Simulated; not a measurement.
# Hg2Cl8PdRb2, PBE: a self-consistent calculation at fixed positions

Program: an electronic-structure code (development build), plane waves with its own PAW datasets. The cell is strained, with displaced atoms. It was generated, and needn't be a real material.

## Input

Lengths are in Å, energies in eV and positions fractional. Keys for the starting density, mixing and convergence are left out.

```yaml
crystal:
  lattice:
    - [5.847487, 3.450018, 0.052474]
    - [5.870863, -3.489266, 0.002754]
    - [3.391649, -0.078909, -9.481719]
  atoms:
    - { symbol: Hg, position: [0.151489, 0.109467, 0.598287] }
    - { symbol: Hg, position: [0.841147, 0.884023, 0.401292] }
    - { symbol: Cl, position: [0.901456, 0.925675, 0.717328] }
    - { symbol: Cl, position: [0.101744, 0.082019, 0.314568] }
    - { symbol: Cl, position: [0.933337, 0.331425, 0.876143] }
    - { symbol: Cl, position: [0.620692, 0.095473, 0.128544] }
    - { symbol: Cl, position: [0.109919, 0.649798, 0.124341] }
    - { symbol: Cl, position: [0.374416, 0.900205, 0.854097] }
    - { symbol: Pd, position: [0.003748, 0.972648, 0.011662] }
    - { symbol: Rb, position: [0.364129, 0.330051, 0.848034] }
    - { symbol: Rb, position: [0.629839, 0.625795, 0.157261] }
    - { symbol: Cl, position: [0.349186, 0.371476, 0.497604] }
    - { symbol: Cl, position: [0.648707, 0.649225, 0.500533] }
kpoints:
  mp_grid: { grid: [3, 3, 2], shift: [0.5, 0.0, 0.0] }
magnetization:
  spin_polarized: false
scf:
  occupations: { method: fermi_dirac }
  lower_state_search: "off"
hamiltonian:
  pseudopotentials: { kind: paw }
  xc: pbe
basis:
  ecutwfc: 420
```

## Result

- Free energy: -49782.4164 eV per cell, -3829.4166 eV per atom (its zero depends on the PAW datasets)
- Energy extrapolated to zero smearing: -49782.4154 eV per cell
- Valence electrons: 132
- k-points at the start of the run: 10
- Spin: not polarised

Electrons near each atom are the smooth valence density's integral over a sphere (radii in Å: Hg 1.40, Cl 1.28, Pd 1.40, Rb 1.40). The spheres may overlap, only waves up to 11 Å⁻¹ are summed, and the values aren't ionic charges.

| Atom | Electrons |
|---|---|
| Hg 1 | 18.38 |
| Hg 2 | 18.40 |
| Cl 3 | 6.15 |
| Cl 4 | 6.11 |
| Cl 5 | 6.27 |
| Cl 6 | 6.21 |
| Cl 7 | 6.49 |
| Cl 8 | 6.19 |
| Pd 9 | 17.60 |
| Rb 10 | 7.49 |
| Rb 11 | 7.45 |
| Cl 12 | 6.12 |
| Cl 13 | 6.16 |

Long-wave Fourier components of the smooth valence density, as its integral over the cell times exp(-iG·r), in electrons:

| h k l | d, Å | Re | Im |
|---|---|---|---|
| 0 0 1 | 9.497 | -3.66 | -0.61 |
| 0 1 0 | 5.881 | 39.6 | 2.03 |
| 1 0 0 | 5.872 | 29.9 | -1.74 |
| 1 1 1 | 5.664 | 32.8 | 1.74 |
| 1 1 0 | 5.526 | 8.93 | 1.68 |
| 0 1 1 | 5.485 | 14.3 | 2.67 |
| 1 0 1 | 5.408 | 20.2 | -0.65 |
| 0 0 2 | 4.748 | 21.2 | -0.23 |
| 1 0 -1 | 4.663 | -18.3 | -1.00 |
| 0 1 -1 | 4.624 | -21.2 | -0.33 |
| 1 1 2 | 4.395 | -6.81 | -2.30 |
| 1 1 -1 | 4.207 | 0.78 | 4.93 |
| 0 1 2 | 4.091 | 4.84 | 2.08 |
| 1 0 2 | 4.031 | 0.34 | -0.83 |

This state isn't known to be the ground state.
